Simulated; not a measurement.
# CsRbN3O6, PBE: a self-consistent calculation at fixed positions

Program: an electronic-structure code (development build), plane waves with its own PAW datasets. The cell is a known structure type with other elements put in, then strained and with its atoms displaced. It was generated, and needn't be a real material.

## Input

Lengths are in Å, energies in eV and positions fractional. Keys for the starting density, mixing and convergence are left out.

```yaml
crystal:
  lattice:
    - [5.600819, -0.023612, -0.003241]
    - [-0.023612, 5.586715, -0.009245]
    - [-0.003241, -0.009245, 5.630851]
  atoms:
    - { symbol: Cs, position: [0.993685, 0.980836, 0.000186] }
    - { symbol: Rb, position: [0.490409, 0.499279, 0.490468] }
    - { symbol: "N", position: [0.980281, 0.499847, 0.510513] }
    - { symbol: "N", position: [0.505388, 0.999578, 0.497207] }
    - { symbol: "N", position: [0.505428, 0.505998, 0.98413] }
    - { symbol: O, position: [0.000867, 0.233686, 0.491495] }
    - { symbol: O, position: [0.996424, 0.75706, 0.504428] }
    - { symbol: O, position: [0.505303, 0.983239, 0.24677] }
    - { symbol: O, position: [0.532372, 0.02763, 0.741507] }
    - { symbol: O, position: [0.284225, 0.50281, 0.021834] }
    - { symbol: O, position: [0.753192, 0.51146, 0.999952] }
kpoints:
  mp_grid: { grid: [3, 3, 3], shift: [0.5, 0.5, 0.5] }
magnetization:
  spin_polarized: false
scf:
  occupations: { method: fermi_dirac }
  lower_state_search: "off"
hamiltonian:
  pseudopotentials: { kind: paw }
  xc: pbe
basis:
  ecutwfc: 420
```

## Result

- Free energy: -13475.6906 eV per cell, -1225.0628 eV per atom (its zero depends on the PAW datasets)
- Energy extrapolated to zero smearing: -13475.4395 eV per cell
- Valence electrons: 69
- k-points at the start of the run: 14
- Spin: not polarised

Electrons near each atom are the smooth valence density's integral over a sphere (radii in Å: Cs 1.40, Rb 1.40, N 1.02, O 0.95). The spheres may overlap, only waves up to 11 Å⁻¹ are summed, and the values aren't ionic charges.

| Atom | Electrons |
|---|---|
| Cs 1 | 6.71 |
| Rb 2 | 7.53 |
| N 3 | 4.88 |
| N 4 | 5.10 |
| N 5 | 5.53 |
| O 6 | 5.45 |
| O 7 | 5.52 |
| O 8 | 5.55 |
| O 9 | 5.57 |
| O 10 | 5.83 |
| O 11 | 5.58 |

Long-wave Fourier components of the smooth valence density, as its integral over the cell times exp(-iG·r), in electrons:

| h k l | d, Å | Re | Im |
|---|---|---|---|
| 0 0 1 | 5.631 | -5.29 | -0.62 |
| 1 0 0 | 5.601 | -5.72 | 2.22 |
| 0 1 0 | 5.587 | -4.17 | 1.02 |
| 1 0 -1 | 3.973 | -2.63 | -0.19 |
| 0 1 -1 | 3.972 | -5.26 | 1.05 |
| 1 -1 0 | 3.972 | -1.36 | 0.23 |
| 1 0 1 | 3.969 | -5.86 | 0.48 |
| 0 1 1 | 3.959 | -3.29 | 1.31 |
| 1 1 0 | 3.939 | -1.96 | 1.67 |
| 1 -1 1 | 3.248 | 10.8 | -0.52 |
| 1 -1 -1 | 3.244 | 7.67 | -0.02 |
| 1 1 -1 | 3.232 | 10.5 | 0.14 |
| 1 1 1 | 3.223 | 7.18 | 0.31 |
| 0 0 2 | 2.815 | 22.9 | -0.71 |

This state isn't known to be the ground state.
